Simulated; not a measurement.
# Zr3Lu3Sn3, PBE: a self-consistent calculation at fixed positions

Program: an electronic-structure code (development build), plane waves with its own PAW datasets. The cell is a known structure type with other elements put in, at an estimated volume. It was generated, and needn't be a real material.

## Input

Lengths are in Å, energies in eV and positions fractional. Keys for the starting density, mixing and convergence are left out.

```yaml
crystal:
  lattice:
    - [7.752012, 0.0, 0.0]
    - [-3.876006, 6.71344, 0.0]
    - [0.0, 0.0, 3.880897]
  atoms:
    - { symbol: Zr, position: [0.6, 0.0, 0.5] }
    - { symbol: Zr, position: [0.4, 0.4, 0.5] }
    - { symbol: Zr, position: [0.0, 0.6, 0.5] }
    - { symbol: Lu, position: [0.0, 0.0, 0.5] }
    - { symbol: Sn, position: [0.268, 0.0, 0.0] }
    - { symbol: Sn, position: [0.732, 0.732, 0.0] }
    - { symbol: Sn, position: [0.0, 0.268, 0.0] }
    - { symbol: Lu, position: [0.3333, 0.6667, 0.0] }
    - { symbol: Lu, position: [0.6667, 0.3333, 0.0] }
kpoints:
  mp_grid: { grid: [3, 3, 5], shift: [0.0, 0.0, 0.5] }
magnetization:
  spin_polarized: false
scf:
  occupations: { method: methfessel_paxton, width: 0.1091 }
  lower_state_search: "off"
hamiltonian:
  pseudopotentials: { kind: paw }
  xc: pbe
basis:
  ecutwfc: 420
```

## Result

- Free energy: -74820.4301 eV per cell, -8313.3811 eV per atom (its zero depends on the PAW datasets)
- Energy extrapolated to zero smearing: -74820.4293 eV per cell
- Valence electrons: 153
- k-points at the start of the run: 12
- Spin: not polarised

Electrons near each atom are the smooth valence density's integral over a sphere (radii in Å: Zr 1.40, Lu 1.40, Sn 1.40). The spheres may overlap, only waves up to 11 Å⁻¹ are summed, and the values aren't ionic charges.

| Atom | Electrons |
|---|---|
| Zr 1 | 10.03 |
| Zr 2 | 10.03 |
| Zr 3 | 10.03 |
| Lu 4 | 23.28 |
| Sn 5 | 12.50 |
| Sn 6 | 12.50 |
| Sn 7 | 12.50 |
| Lu 8 | 23.20 |
| Lu 9 | 23.20 |

Long-wave Fourier components of the smooth valence density, as its integral over the cell times exp(-iG·r), in electrons:

| h k l | d, Å | Re | Im |
|---|---|---|---|
| 0 1 0 | 6.713 | 3.22 | 0.00 |
| 1 0 0 | 6.713 | 3.22 | 0.00 |
| 1 -1 0 | 6.713 | 3.20 | 0.00 |
| 0 0 1 | 3.881 | 26.3 | 0.00 |
| 1 1 0 | 3.876 | 36.9 | -5.76 |
| 1 -2 0 | 3.876 | 36.9 | -5.76 |
| 2 -1 0 | 3.876 | 36.9 | 5.76 |
| 0 1 1 | 3.360 | -25.5 | 0.00 |
| 0 1 -1 | 3.360 | -25.5 | 0.00 |
| 1 0 1 | 3.360 | -25.5 | 0.00 |
| 1 0 -1 | 3.360 | -25.5 | 0.00 |
| 1 -1 1 | 3.360 | -25.5 | 0.00 |
| 1 -1 -1 | 3.360 | -25.5 | 0.00 |
| 0 2 0 | 3.357 | 2.23 | 0.00 |

This state isn't known to be the ground state.
